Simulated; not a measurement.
# Si4Os4Ho2, r2SCAN +U: a self-consistent calculation at fixed positions

Program: an electronic-structure code (development build), plane waves with its own PAW datasets. The cell is strained, with displaced atoms. It was generated, and needn't be a real material.

## Input

Lengths are in Å, energies in eV and positions fractional. Keys for the starting density, mixing and convergence are left out.

```yaml
crystal:
  lattice:
    - [-2.085817, 2.157392, 4.916551]
    - [4.200708, -0.027927, 0.024321]
    - [2.029963, 6.519452, -4.960555]
  atoms:
    - { symbol: Si, position: [0.089072, 0.350566, 0.298159] }
    - { symbol: Si, position: [0.551636, 0.385809, 0.785672] }
    - { symbol: Si, position: [0.425129, 0.583548, 0.187949] }
    - { symbol: Si, position: [0.926987, 0.636881, 0.695454] }
    - { symbol: Os, position: [0.113764, 0.228616, 0.616384], spin: 2.0 }
    - { symbol: Os, position: [0.600372, 0.245224, 0.100698], spin: -2.0 }
    - { symbol: Os, position: [0.368571, 0.739942, 0.882538], spin: 2.0 }
    - { symbol: Os, position: [0.882011, 0.769156, 0.375761], spin: -2.0 }
    - { symbol: Ho, position: [0.988022, 0.013606, 0.992359], spin: 4.0 }
    - { symbol: Ho, position: [0.501661, 0.931076, 0.511064], spin: -4.0 }
kpoints:
  mp_grid: { grid: [4, 5, 3], shift: [0.5, 0.0, 0.0] }
magnetization:
  spin_polarized: true
scf:
  occupations: { method: fermi_dirac }
hamiltonian:
  pseudopotentials: { kind: paw }
  xc: r2scan
  hubbard:
    projectors: all-electron-ortho-atomic
    sites: [{ species: Ho, l: f, u: 3.05, j: 0.65 }]
basis:
  ecutwfc: 500
```

## Result

- Free energy: -70817.2887 eV per cell, -7081.7289 eV per atom (its zero depends on the PAW datasets)
- Energy extrapolated to zero smearing: -70817.1805 eV per cell
- Valence electrons: 122
- k-points at the start of the run: 30
- Spin: collinear
- Total spin moment of the cell: about 0.0 μB

Electrons near each atom are the smooth valence density's integral over a sphere (radii in Å: Si 1.40, Os 1.40, Ho 1.40). The spheres may overlap, only waves up to 11 Å⁻¹ are summed, and the values aren't ionic charges. The spin moments are the program's own, from other spheres that don't overlap.

| Atom | Electrons | Spin moment, μB |
|---|---|---|
| Si 1 | 3.79 | 0.00 |
| Si 2 | 3.87 | 0.00 |
| Si 3 | 3.95 | 0.00 |
| Si 4 | 3.88 | 0.00 |
| Os 5 | 14.95 | -0.01 |
| Os 6 | 14.87 | 0.00 |
| Os 7 | 14.94 | 0.00 |
| Os 8 | 14.85 | -0.01 |
| Ho 9 | 18.66 | 4.05 |
| Ho 10 | 18.69 | -4.04 |

Long-wave Fourier components of the smooth valence density, as its integral over the cell times exp(-iG·r), in electrons:

| h k l | d, Å | Re | Im |
|---|---|---|---|
| 0 0 1 | 7.974 | 1.26 | 3.07 |
| 1 0 0 | 5.220 | -0.20 | -0.76 |
| 1 0 -1 | 4.939 | -15.7 | 0.54 |
| 0 0 2 | 3.987 | 30.9 | -0.81 |
| 1 0 1 | 3.957 | 20.4 | -0.26 |
| 0 1 0 | 3.881 | 26.8 | 4.84 |
| 1 -1 -1 | 3.849 | 21.3 | -3.29 |
| 1 -1 0 | 3.721 | 4.93 | 8.41 |
| 0 1 1 | 3.699 | -1.11 | -6.94 |
| 1 0 -2 | 3.610 | -1.94 | -2.68 |
| 0 1 -1 | 3.313 | -1.08 | -8.58 |
| 1 -1 -2 | 3.258 | 0.16 | 5.26 |
| 1 -1 1 | 3.037 | -7.28 | -6.35 |
| 0 1 2 | 2.998 | -5.30 | 1.06 |

This state isn't known to be the ground state. An open f shell has many self-consistent states, and a run often ends in a higher one.
